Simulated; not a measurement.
# CdSnNa2S4, a composed functional: a self-consistent calculation at fixed positions

Program: an electronic-structure code (development build), plane waves with its own PAW datasets. The cell matches entry 7011307 of the Crystallography Open Database, at 1.050 times its volume per atom.

## Input

Lengths are in Å, energies in eV and positions fractional. Keys for the starting density, mixing and convergence are left out.

```yaml
crystal:
  lattice:
    - [4.71704389, 4.78768266, 0.0]
    - [4.71704389, -4.78768266, 0.0]
    - [4.72426023, 0.0, -4.75238361]
  atoms:
    - { symbol: Cd, position: [0.0054, 0.9946, 0.5] }
    - { symbol: Sn, position: [0.25505, 0.74495, 0.0] }
    - { symbol: Na, position: [0.7966, 0.2034, 0.0] }
    - { symbol: Na, position: [0.5373, 0.4627, 0.5] }
    - { symbol: S, position: [0.6156, 0.8502, 0.9741] }
    - { symbol: S, position: [0.1498, 0.3844, 0.0259] }
    - { symbol: S, position: [0.3335, 0.0803, 0.5618] }
    - { symbol: S, position: [0.9197, 0.6665, 0.4382] }
kpoints:
  mp_grid: { grid: [2, 2, 2], shift: [0, 0, 0] }
magnetization:
  spin_polarized: false
scf:
  occupations: { method: fermi_dirac }
hamiltonian:
  pseudopotentials: { kind: paw }
  xc:
    exchange: pbe
    correlation: pbe
    exx: { coeff: 0.485, omega: 0.21 }
basis:
  ecutwfc: 420
```

## Result

The hybrid ran on the mesh above. Its free energy and density were then corrected to a 4×4×4 mesh, by adding the change that a PBE run showed between the two meshes.

- Free energy: -20887.0537 eV per cell, -2610.8817 eV per atom (its zero depends on the PAW datasets)
- Valence electrons: 76
- k-points at the start of the run: 6
- Spin: not polarised

Electrons near each atom are the smooth valence density's integral over a sphere (radii in Å: Cd 1.40, Sn 1.40, Na 1.40, S 1.32). The spheres may overlap, only waves up to 11 Å⁻¹ are summed, and the values aren't ionic charges.

| Atom | Electrons |
|---|---|
| Cd 1 | 18.70 |
| Sn 2 | 12.29 |
| Na 3 | 8.18 |
| Na 4 | 8.29 |
| S 5 | 5.38 |
| S 6 | 5.38 |
| S 7 | 5.38 |
| S 8 | 5.38 |

Long-wave Fourier components of the smooth valence density, as its integral over the cell times exp(-iG·r), in electrons:

| h k l | d, Å | Re | Im |
|---|---|---|---|
| 0 1 1 | 5.490 | -8.83 | 7.58 |
| 1 0 1 | 5.490 | -8.83 | -7.58 |
| 0 1 0 | 5.484 | 12.6 | 5.09 |
| 1 0 0 | 5.484 | 12.6 | -5.09 |
| 1 -1 0 | 4.788 | 7.06 | 0.28 |
| 0 0 1 | 4.752 | -5.49 | 0.00 |
| 1 1 1 | 4.717 | -5.53 | 0.00 |
| 1 -1 1 | 3.373 | -34.4 | 20.8 |
| 1 -1 -1 | 3.373 | -34.4 | 20.8 |
| 0 2 1 | 3.360 | -35.8 | 3.74 |
| 2 0 1 | 3.360 | -35.8 | -3.74 |
| 1 1 2 | 3.350 | 25.3 | 0.00 |
| 1 1 0 | 3.345 | 25.3 | 0.00 |
| 1 -2 -1 | 2.882 | -12.0 | -0.91 |

This state isn't known to be the ground state.
